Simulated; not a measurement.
# Sn2Al2Sr3, HSE06: a self-consistent calculation at fixed positions

Program: an electronic-structure code (development build), plane waves with its own PAW datasets. The cell is strained, with displaced atoms. It was generated, and needn't be a real material.

## Input

Lengths are in Å, energies in eV and positions fractional. Keys for the starting density, mixing and convergence are left out.

```yaml
crystal:
  lattice:
    - [-0.011257, -0.002874, 5.063112]
    - [4.613676, -0.047174, -0.010166]
    - [2.207896, 9.956664, -2.542393]
  atoms:
    - { symbol: Sn, position: [0.328316, 0.655823, 0.727101] }
    - { symbol: Sn, position: [0.573444, 0.357329, 0.289332] }
    - { symbol: Al, position: [0.464353, 0.060034, 0.877188] }
    - { symbol: Al, position: [0.553017, 0.968188, 0.132957] }
    - { symbol: Sr, position: [0.006372, 0.480007, 0.007795] }
    - { symbol: Sr, position: [0.141835, 0.82926, 0.351953] }
    - { symbol: Sr, position: [0.810007, 0.178903, 0.626507] }
kpoints:
  mp_grid: { grid: [3, 3, 1], shift: [0, 0, 0] }
magnetization:
  spin_polarized: false
scf:
  occupations: { method: gaussian, width: 0.0411 }
hamiltonian:
  pseudopotentials: { kind: paw }
  xc: hse06
basis:
  ecutwfc: 420
```

## Result

The hybrid ran on the mesh above. Its free energy and density were then corrected to a 4×4×2 mesh, by adding the change that a PBE run showed between the two meshes.

- Free energy: -23776.2819 eV per cell, -3396.6117 eV per atom (its zero depends on the PAW datasets)
- Valence electrons: 64
- k-points at the start of the run: 5
- Spin: not polarised

Electrons near each atom are the smooth valence density's integral over a sphere (radii in Å: Sn 1.40, Al 1.40, Sr 1.40). The spheres may overlap, only waves up to 11 Å⁻¹ are summed, and the values aren't ionic charges.

| Atom | Electrons |
|---|---|
| Sn 1 | 12.31 |
| Sn 2 | 12.35 |
| Al 3 | 1.98 |
| Al 4 | 2.01 |
| Sr 5 | 7.97 |
| Sr 6 | 8.00 |
| Sr 7 | 7.97 |

Long-wave Fourier components of the smooth valence density, as its integral over the cell times exp(-iG·r), in electrons:

| h k l | d, Å | Re | Im |
|---|---|---|---|
| 0 0 1 | 9.977 | -4.18 | -1.11 |
| 0 0 2 | 4.989 | -16.1 | 1.17 |
| 1 0 -1 | 4.909 | -2.62 | -3.80 |
| 1 0 0 | 4.906 | -4.52 | -3.96 |
| 0 1 0 | 4.515 | -10.5 | -0.70 |
| 0 1 1 | 4.474 | -13.5 | 0.73 |
| 1 0 -2 | 4.031 | 11.4 | 7.69 |
| 1 0 1 | 4.026 | 9.43 | 1.17 |
| 0 1 -1 | 3.828 | 1.95 | 0.19 |
| 0 1 2 | 3.754 | 0.54 | -3.89 |
| 1 -1 -1 | 3.417 | 20.3 | 8.77 |
| 1 1 0 | 3.402 | 20.9 | 5.85 |
| 0 0 3 | 3.326 | 22.6 | -0.44 |
| 1 -1 0 | 3.248 | -13.7 | -1.01 |

This state isn't known to be the ground state.
